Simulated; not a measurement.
# Pd4Lu4Pb2, RPBE: a self-consistent calculation at fixed positions

Program: an electronic-structure code (development build), plane waves with its own PAW datasets. The cell is a slab in vacuum. It was generated, and needn't be a real material.

## Input

Lengths are in Å, energies in eV and positions fractional. Keys for the starting density, mixing and convergence are left out.

```yaml
crystal:
  lattice:
    - [3.589257, 0.0, 0.0]
    - [-0.150809, -7.690678, 0.0]
    - [0.0, 0.0, 16.267842]
  atoms:
    - { symbol: Pd, position: [0.034071, 0.882124, 0.205266] }
    - { symbol: Pd, position: [0.035898, 0.36736, 0.089467] }
    - { symbol: Pd, position: [0.062463, 0.129715, 0.324561] }
    - { symbol: Pd, position: [0.048599, 0.626385, 0.444126] }
    - { symbol: Lu, position: [0.560629, 0.647044, 0.105077] }
    - { symbol: Lu, position: [0.488356, 0.155958, 0.190752] }
    - { symbol: Lu, position: [0.48009, 0.312098, 0.415053] }
    - { symbol: Lu, position: [0.558429, 0.807493, 0.342331] }
    - { symbol: Pb, position: [0.005361, 0.006347, 0.028245] }
    - { symbol: Pb, position: [0.058649, 0.50517, 0.262777] }
kpoints:
  mp_grid: { grid: [5, 3, 1], shift: [0.5, 0.0, 0.0] }
magnetization:
  spin_polarized: false
scf:
  occupations: { method: gaussian, width: 0.0113 }
  lower_state_search: "off"
hamiltonian:
  pseudopotentials: { kind: paw }
  xc: rpbe
basis:
  ecutwfc: 420
```

## Result

- Free energy: -110748.0475 eV per cell, -11074.8047 eV per atom (its zero depends on the PAW datasets)
- Energy extrapolated to zero smearing: -110748.0461 eV per cell
- Valence electrons: 200
- k-points at the start of the run: 8
- Spin: not polarised

Electrons near each atom are the smooth valence density's integral over a sphere (radii in Å: Pd 1.40, Lu 1.40, Pb 1.40). The spheres may overlap, only waves up to 11 Å⁻¹ are summed, and the values aren't ionic charges.

| Atom | Electrons |
|---|---|
| Pd 1 | 17.44 |
| Pd 2 | 17.28 |
| Pd 3 | 17.50 |
| Pd 4 | 17.21 |
| Lu 5 | 22.79 |
| Lu 6 | 22.96 |
| Lu 7 | 22.85 |
| Lu 8 | 22.85 |
| Pb 9 | 12.00 |
| Pb 10 | 12.13 |

Long-wave Fourier components of the smooth valence density, as its integral over the cell times exp(-iG·r), in electrons:

| h k l | d, Å | Re | Im |
|---|---|---|---|
| 0 0 1 | 16.268 | 1.37 | -135 |
| 0 0 2 | 8.134 | -14.3 | 1.37 |
| 0 1 0 | 7.691 | -0.73 | -1.88 |
| 0 1 1 | 6.953 | 8.07 | -7.24 |
| 0 1 -1 | 6.953 | 11.2 | 8.10 |
| 0 1 2 | 5.588 | -26.1 | 3.77 |
| 0 1 -2 | 5.588 | -27.1 | -3.06 |
| 0 0 3 | 5.423 | 0.55 | -46.7 |
| 0 1 3 | 4.432 | 15.7 | 40.2 |
| 0 1 -3 | 4.432 | 16.4 | -30.5 |
| 0 0 4 | 4.067 | -28.4 | 5.42 |
| 0 2 0 | 3.845 | -23.4 | -11.5 |
| 0 2 1 | 3.742 | 13.0 | 12.4 |
| 0 2 -1 | 3.742 | 28.4 | -24.6 |

This state isn't known to be the ground state.
